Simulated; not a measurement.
# Se6Br2, r2SCAN: a self-consistent calculation at fixed positions

Program: an electronic-structure code (development build), plane waves with its own PAW datasets. The cell is a known structure type with other elements put in, then strained and with its atoms displaced. It was generated, and needn't be a real material.

## Input

Lengths are in Å, energies in eV and positions fractional. Keys for the starting density, mixing and convergence are left out.

```yaml
crystal:
  lattice:
    - [3.228845, 4.436485, -0.008478]
    - [3.201724, -4.416752, 0.023094]
    - [-0.018215, 0.028629, -7.839288]
  atoms:
    - { symbol: Se, position: [0.122814, 0.897387, 0.03303] }
    - { symbol: Se, position: [0.874831, 0.125289, 0.533202] }
    - { symbol: Se, position: [0.571156, 0.439984, 0.776994] }
    - { symbol: Se, position: [0.442103, 0.537894, 0.291812] }
    - { symbol: Se, position: [0.244753, 0.743977, 0.703559] }
    - { symbol: Se, position: [0.755799, 0.233049, 0.200453] }
    - { symbol: Br, position: [0.332167, 0.645237, 0.936411] }
    - { symbol: Br, position: [0.659585, 0.329877, 0.417455] }
kpoints:
  mp_grid: { grid: [4, 4, 3], shift: [0.0, 0.5, 0.0] }
magnetization:
  spin_polarized: false
scf:
  occupations: { method: methfessel_paxton, width: 0.0594 }
  lower_state_search: "off"
hamiltonian:
  pseudopotentials: { kind: paw }
  xc: r2scan
basis:
  ecutwfc: 500
```

## Result

- Free energy: -38439.0751 eV per cell, -4804.8844 eV per atom (its zero depends on the PAW datasets)
- Energy extrapolated to zero smearing: -38439.0757 eV per cell
- Valence electrons: 110
- k-points at the start of the run: 24
- Spin: not polarised

Electrons near each atom are the smooth valence density's integral over a sphere (radii in Å: Se 1.40, Br 1.40). The spheres may overlap, only waves up to 11 Å⁻¹ are summed, and the values aren't ionic charges.

| Atom | Electrons |
|---|---|
| Se 1 | 15.06 |
| Se 2 | 15.19 |
| Se 3 | 14.94 |
| Se 4 | 15.17 |
| Se 5 | 15.21 |
| Se 6 | 15.48 |
| Br 7 | 6.86 |
| Br 8 | 7.50 |

Long-wave Fourier components of the smooth valence density, as its integral over the cell times exp(-iG·r), in electrons:

| h k l | d, Å | Re | Im |
|---|---|---|---|
| 0 0 1 | 7.839 | -0.74 | -0.22 |
| 1 0 0 | 5.218 | -9.97 | 1.06 |
| 0 1 0 | 5.188 | -10.0 | -3.66 |
| 1 -1 0 | 4.426 | -8.01 | 0.06 |
| 1 0 1 | 4.345 | 15.6 | -14.4 |
| 1 0 -1 | 4.343 | -12.8 | -15.3 |
| 0 1 -1 | 4.342 | 19.0 | 15.7 |
| 0 1 1 | 4.310 | -14.2 | 12.2 |
| 0 0 2 | 3.920 | -15.7 | -7.64 |
| 1 -1 1 | 3.866 | 9.99 | -22.8 |
| 1 -1 -1 | 3.842 | -8.56 | -19.1 |
| 1 1 0 | 3.215 | 73.1 | 1.40 |
| 0 1 -2 | 3.139 | 32.1 | 19.1 |
| 1 0 2 | 3.135 | 31.1 | -19.1 |

This state isn't known to be the ground state.
